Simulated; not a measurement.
# Te2Zn2Fe2CrGa, a composed functional: a self-consistent calculation at fixed positions

Program: an electronic-structure code (development build), plane waves with its own PAW datasets. The cell is a stack of two films. It was generated, and needn't be a real material.

## Input

Lengths are in Å, energies in eV and positions fractional. Keys for the starting density, mixing and convergence are left out.

```yaml
crystal:
  lattice:
    - [4.072091, -0.014583, -0.015991]
    - [2.023416, 3.45016, -0.003722]
    - [-0.041732, 0.012877, 10.819407]
  atoms:
    - { symbol: Te, position: [0.609996, 0.38946, 0.217637] }
    - { symbol: Te, position: [0.967861, 0.758722, 0.550723] }
    - { symbol: Zn, position: [0.308686, 0.083218, 0.127409] }
    - { symbol: Zn, position: [0.653637, 0.341676, 0.456052] }
    - { symbol: Fe, position: [0.566153, 0.272945, 0.8043] }
    - { symbol: Fe, position: [0.249599, 0.915408, 0.935274] }
    - { symbol: Cr, position: [0.204579, 0.909536, 0.735805] }
    - { symbol: Ga, position: [0.914578, 0.565756, 0.844011] }
kpoints:
  mp_grid: { grid: [5, 5, 2], shift: [0.5, 0.0, 0.5] }
magnetization:
  spin_polarized: false
scf:
  occupations: { method: fermi_dirac, width: 0.0103 }
  lower_state_search: "off"
hamiltonian:
  pseudopotentials: { kind: paw }
  xc: { exchange: r2scan, correlation: pbe }
basis:
  ecutwfc: 500
```

## Result

- Free energy: -36775.9512 eV per cell, -4596.9939 eV per atom (its zero depends on the PAW datasets)
- Energy extrapolated to zero smearing: -36775.9504 eV per cell
- Valence electrons: 115
- k-points at the start of the run: 25
- Spin: not polarised

Electrons near each atom are the smooth valence density's integral over a sphere (radii in Å: Te 1.40, Zn 1.40, Fe 1.40, Cr 1.40, Ga 1.40). The spheres may overlap, only waves up to 11 Å⁻¹ are summed, and the values aren't ionic charges.

| Atom | Electrons |
|---|---|
| Te 1 | 14.35 |
| Te 2 | 14.45 |
| Zn 3 | 11.65 |
| Zn 4 | 11.56 |
| Fe 5 | 16.09 |
| Fe 6 | 15.92 |
| Cr 7 | 13.92 |
| Ga 8 | 12.62 |

Long-wave Fourier components of the smooth valence density, as its integral over the cell times exp(-iG·r), in electrons:

| h k l | d, Å | Re | Im |
|---|---|---|---|
| 0 0 1 | 10.819 | 10.8 | 23.0 |
| 0 0 2 | 5.410 | -10.5 | 9.72 |
| 0 0 3 | 3.606 | -39.1 | 1.87 |
| 1 0 0 | 3.520 | -6.23 | -4.31 |
| 1 1 0 | 3.498 | 22.0 | -2.92 |
| 0 1 0 | 3.457 | 3.91 | -4.98 |
| 1 0 -1 | 3.355 | -15.4 | -33.3 |
| 1 0 1 | 3.339 | -0.43 | -5.60 |
| 1 1 -1 | 3.333 | -2.98 | -20.3 |
| 1 1 1 | 3.323 | -13.3 | -19.8 |
| 0 1 1 | 3.296 | -3.14 | 3.42 |
| 0 1 -1 | 3.291 | 25.7 | -10.8 |
| 1 0 -2 | 2.961 | 20.8 | -0.26 |
| 1 1 -2 | 2.945 | -7.80 | -6.56 |

This state isn't known to be the ground state.
